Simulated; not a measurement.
# Tl4Br4, PBE: a self-consistent calculation at fixed positions

Program: an electronic-structure code (development build), plane waves with its own PAW datasets. The cell is a slab in vacuum. It was generated, and needn't be a real material.

## Input

Lengths are in Å, energies in eV and positions fractional. Keys for the starting density, mixing and convergence are left out.

```yaml
crystal:
  lattice:
    - [3.971101, 0.0, 0.0]
    - [0.073289, 3.939436, 0.0]
    - [0.0, 0.0, 24.57197]
  atoms:
    - { symbol: Tl, position: [0.973014, 0.003557, 0.035917] }
    - { symbol: Tl, position: [0.998574, 0.975786, 0.200481] }
    - { symbol: Tl, position: [0.901511, 0.96154, 0.356577] }
    - { symbol: Tl, position: [0.006583, 0.996198, 0.529893] }
    - { symbol: Br, position: [0.473047, 0.474816, 0.130555] }
    - { symbol: Br, position: [0.491738, 0.486343, 0.284016] }
    - { symbol: Br, position: [0.508805, 0.410644, 0.432774] }
    - { symbol: Br, position: [0.420685, 0.473325, 0.624934] }
kpoints:
  mp_grid: { grid: [5, 5, 1], shift: [0.0, 0.0, 0.0] }
magnetization:
  spin_polarized: false
scf:
  occupations: { method: fermi_dirac }
  lower_state_search: "off"
hamiltonian:
  pseudopotentials: { kind: paw }
  xc: pbe
basis:
  ecutwfc: 420
```

## Result

- Free energy: -56913.9152 eV per cell, -7114.2394 eV per atom (its zero depends on the PAW datasets)
- Energy extrapolated to zero smearing: -56913.8477 eV per cell
- Valence electrons: 80
- k-points at the start of the run: 13
- Spin: not polarised

Electrons near each atom are the smooth valence density's integral over a sphere (radii in Å: Tl 1.40, Br 1.40). The spheres may overlap, only waves up to 11 Å⁻¹ are summed, and the values aren't ionic charges.

| Atom | Electrons |
|---|---|
| Tl 1 | 11.10 |
| Tl 2 | 11.14 |
| Tl 3 | 11.17 |
| Tl 4 | 11.09 |
| Br 5 | 6.02 |
| Br 6 | 6.05 |
| Br 7 | 6.04 |
| Br 8 | 5.88 |

Long-wave Fourier components of the smooth valence density, as its integral over the cell times exp(-iG·r), in electrons:

| h k l | d, Å | Re | Im |
|---|---|---|---|
| 0 0 1 | 24.572 | -12.2 | -32.5 |
| 0 0 2 | 12.286 | 7.49 | -10.7 |
| 0 0 3 | 8.191 | 1.92 | 0.32 |
| 0 0 4 | 6.143 | 0.03 | -8.29 |
| 0 0 5 | 4.914 | 9.16 | 2.22 |
| 0 0 6 | 4.095 | 10.1 | -16.8 |
| 1 0 0 | 3.970 | 16.7 | 3.53 |
| 0 1 0 | 3.939 | 18.2 | -0.58 |
| 1 0 1 | 3.920 | 7.75 | -8.38 |
| 1 0 -1 | 3.920 | -2.63 | 7.26 |
| 0 1 1 | 3.890 | 3.04 | -8.47 |
| 0 1 -1 | 3.890 | -0.02 | 10.2 |
| 1 0 2 | 3.778 | 1.18 | -1.95 |
| 1 0 -2 | 3.778 | 15.0 | 2.24 |

This state isn't known to be the ground state.
